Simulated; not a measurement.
# Ca2Cr2O8, PBE +U: a self-consistent calculation at fixed positions

Program: an electronic-structure code (development build), plane waves with its own PAW datasets. The cell is a slab in vacuum. It was generated, and needn't be a real material.

## Input

Lengths are in Å, energies in eV and positions fractional. Keys for the starting density, mixing and convergence are left out.

```yaml
crystal:
  lattice:
    - [6.258191, 0.0, 0.0]
    - [1.618183, -5.873067, 0.0]
    - [0.0, 0.0, 14.809513]
  atoms:
    - { symbol: Ca, position: [0.284377, 0.294259, 0.198768] }
    - { symbol: Ca, position: [0.674151, 0.687618, 0.12064] }
    - { symbol: Cr, position: [0.059688, 0.047282, 0.037556] }
    - { symbol: Cr, position: [0.882058, 0.907763, 0.280734] }
    - { symbol: O, position: [0.538341, 0.551654, 0.256478] }
    - { symbol: O, position: [0.993566, 0.68148, 0.228064] }
    - { symbol: O, position: [0.890042, 0.897535, 0.038997] }
    - { symbol: O, position: [0.651986, 0.016871, 0.227164] }
    - { symbol: O, position: [0.421588, 0.423605, 0.065853] }
    - { symbol: O, position: [0.298845, 0.9755, 0.091034] }
    - { symbol: O, position: [0.065148, 0.090762, 0.276045] }
    - { symbol: O, position: [0.960328, 0.302184, 0.088157] }
kpoints:
  mp_grid: { grid: [3, 3, 1], shift: [0.5, 0.0, 0.0] }
magnetization:
  spin_polarized: true
scf:
  occupations: { method: fermi_dirac, width: 0.0127 }
hamiltonian:
  pseudopotentials: { kind: paw }
  xc: pbe
  hubbard: { projectors: atomic, sites: [{ species: Cr, l: d, u_eff: 6.93 }] }
basis:
  ecutwfc: 420
```

## Result

- Free energy: -14911.7829 eV per cell, -1242.6486 eV per atom (its zero depends on the PAW datasets)
- Energy extrapolated to zero smearing: -14911.7823 eV per cell
- Valence electrons: 96
- k-points at the start of the run: 5
- Spin: collinear
- Total spin moment of the cell: about 0.0 μB

Electrons near each atom are the smooth valence density's integral over a sphere (radii in Å: Ca 1.40, Cr 1.40, O 0.95). The spheres may overlap, only waves up to 11 Å⁻¹ are summed, and the values aren't ionic charges. The spin moments are the program's own, from other spheres that don't overlap.

| Atom | Electrons | Spin moment, μB |
|---|---|---|
| Ca 1 | 8.40 | -0.01 |
| Ca 2 | 8.37 | -0.01 |
| Cr 3 | 15.94 | -1.30 |
| Cr 4 | 15.66 | -1.39 |
| O 5 | 5.29 | 1.05 |
| O 6 | 5.75 | 0.23 |
| O 7 | 5.75 | 0.21 |
| O 8 | 5.70 | 0.25 |
| O 9 | 5.29 | 1.04 |
| O 10 | 5.68 | 0.28 |
| O 11 | 5.52 | 0.46 |
| O 12 | 5.62 | 0.33 |

Long-wave Fourier components of the smooth valence density, as its integral over the cell times exp(-iG·r), in electrons:

| h k l | d, Å | Re | Im |
|---|---|---|---|
| 0 0 1 | 14.809 | 42.5 | -66.2 |
| 0 0 2 | 7.405 | -15.3 | -33.3 |
| 1 0 0 | 6.033 | 19.9 | 3.87 |
| 0 1 0 | 5.873 | 22.2 | 2.26 |
| 1 0 1 | 5.588 | 14.3 | -14.5 |
| 1 0 -1 | 5.588 | 2.60 | 5.68 |
| 0 1 1 | 5.459 | 13.1 | -15.6 |
| 0 1 -1 | 5.459 | 5.02 | 8.28 |
| 0 0 3 | 4.936 | 7.24 | 1.16 |
| 1 1 0 | 4.911 | 6.08 | 2.89 |
| 1 0 2 | 4.677 | -1.32 | -7.10 |
| 1 0 -2 | 4.677 | 7.57 | -10.1 |
| 1 1 1 | 4.661 | 12.0 | -8.27 |
| 1 1 -1 | 4.661 | -3.73 | -10.6 |

This state isn't known to be the ground state.
